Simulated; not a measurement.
# B3La3Pt6, r2SCAN: a self-consistent calculation at fixed positions

Program: an electronic-structure code (development build), plane waves with its own PAW datasets. The cell is strained, with displaced atoms. It was generated, and needn't be a real material.

## Input

Lengths are in Å, energies in eV and positions fractional. Keys for the starting density, mixing and convergence are left out.

```yaml
crystal:
  lattice:
    - [5.48765, 0.027185, -0.0649]
    - [-2.720282, 4.626519, -0.027372]
    - [-0.092819, -0.098793, 7.652236]
  atoms:
    - { symbol: B, position: [0.490192, 0.983197, 0.511288] }
    - { symbol: B, position: [0.477563, 0.505329, 0.824312] }
    - { symbol: B, position: [0.012416, 0.525278, 0.171106] }
    - { symbol: La, position: [0.496432, 0.003689, 0.972034] }
    - { symbol: La, position: [0.538336, 0.541903, 0.322664] }
    - { symbol: La, position: [0.020215, 0.490695, 0.676475] }
    - { symbol: Pt, position: [0.151536, 0.309155, 0.000502] }
    - { symbol: Pt, position: [0.832651, 0.159866, 0.335769] }
    - { symbol: Pt, position: [0.674895, 0.872047, 0.659715] }
    - { symbol: Pt, position: [0.829313, 0.694179, 0.993402] }
    - { symbol: Pt, position: [0.142904, 0.852916, 0.366456] }
    - { symbol: Pt, position: [0.315989, 0.140377, 0.639207] }
kpoints:
  mp_grid: { grid: [4, 4, 3], shift: [0.0, 0.5, 0.5] }
magnetization:
  spin_polarized: false
scf:
  occupations: { method: fermi_dirac }
  lower_state_search: "off"
hamiltonian:
  pseudopotentials: { kind: paw }
  xc: r2scan
basis:
  ecutwfc: 500
```

## Result

- Free energy: -94492.7609 eV per cell, -7874.3967 eV per atom (its zero depends on the PAW datasets)
- Energy extrapolated to zero smearing: -94492.7065 eV per cell
- Valence electrons: 150
- k-points at the start of the run: 24
- Spin: not polarised

Electrons near each atom are the smooth valence density's integral over a sphere (radii in Å: B 1.15, La 1.40, Pt 1.40). The spheres may overlap, only waves up to 11 Å⁻¹ are summed, and the values aren't ionic charges.

| Atom | Electrons |
|---|---|
| B 1 | 4.30 |
| B 2 | 3.25 |
| B 3 | 3.14 |
| La 4 | 8.37 |
| La 5 | 8.37 |
| La 6 | 8.42 |
| Pt 7 | 17.30 |
| Pt 8 | 17.29 |
| Pt 9 | 17.62 |
| Pt 10 | 17.32 |
| Pt 11 | 17.50 |
| Pt 12 | 17.63 |

Long-wave Fourier components of the smooth valence density, as the integral over the cell of the density times exp(-iG·r), in electrons:

| h k l | d, Å | Re | Im |
|---|---|---|---|
| 0 0 1 | 7.649 | -5.25 | 2.57 |
| 1 0 0 | 4.742 | 10.1 | 1.86 |
| 1 -1 0 | 4.703 | 9.31 | 2.21 |
| 0 1 0 | 4.639 | 16.6 | 0.56 |
| 1 0 -1 | 4.093 | 4.76 | 18.1 |
| 1 -1 -1 | 4.019 | 13.3 | -4.36 |
| 0 1 -1 | 4.012 | -21.3 | -3.49 |
| 1 -1 1 | 3.993 | 9.70 | 12.0 |
| 1 0 1 | 3.971 | 11.1 | -12.3 |
| 0 1 1 | 3.922 | -22.2 | 2.45 |
| 0 0 2 | 3.824 | 8.87 | 2.46 |
| 1 0 -2 | 3.027 | 8.91 | -16.7 |
| 0 1 -2 | 2.989 | -0.77 | 2.07 |
| 1 -1 -2 | 2.978 | 5.44 | 1.51 |

This state isn't known to be the ground state.
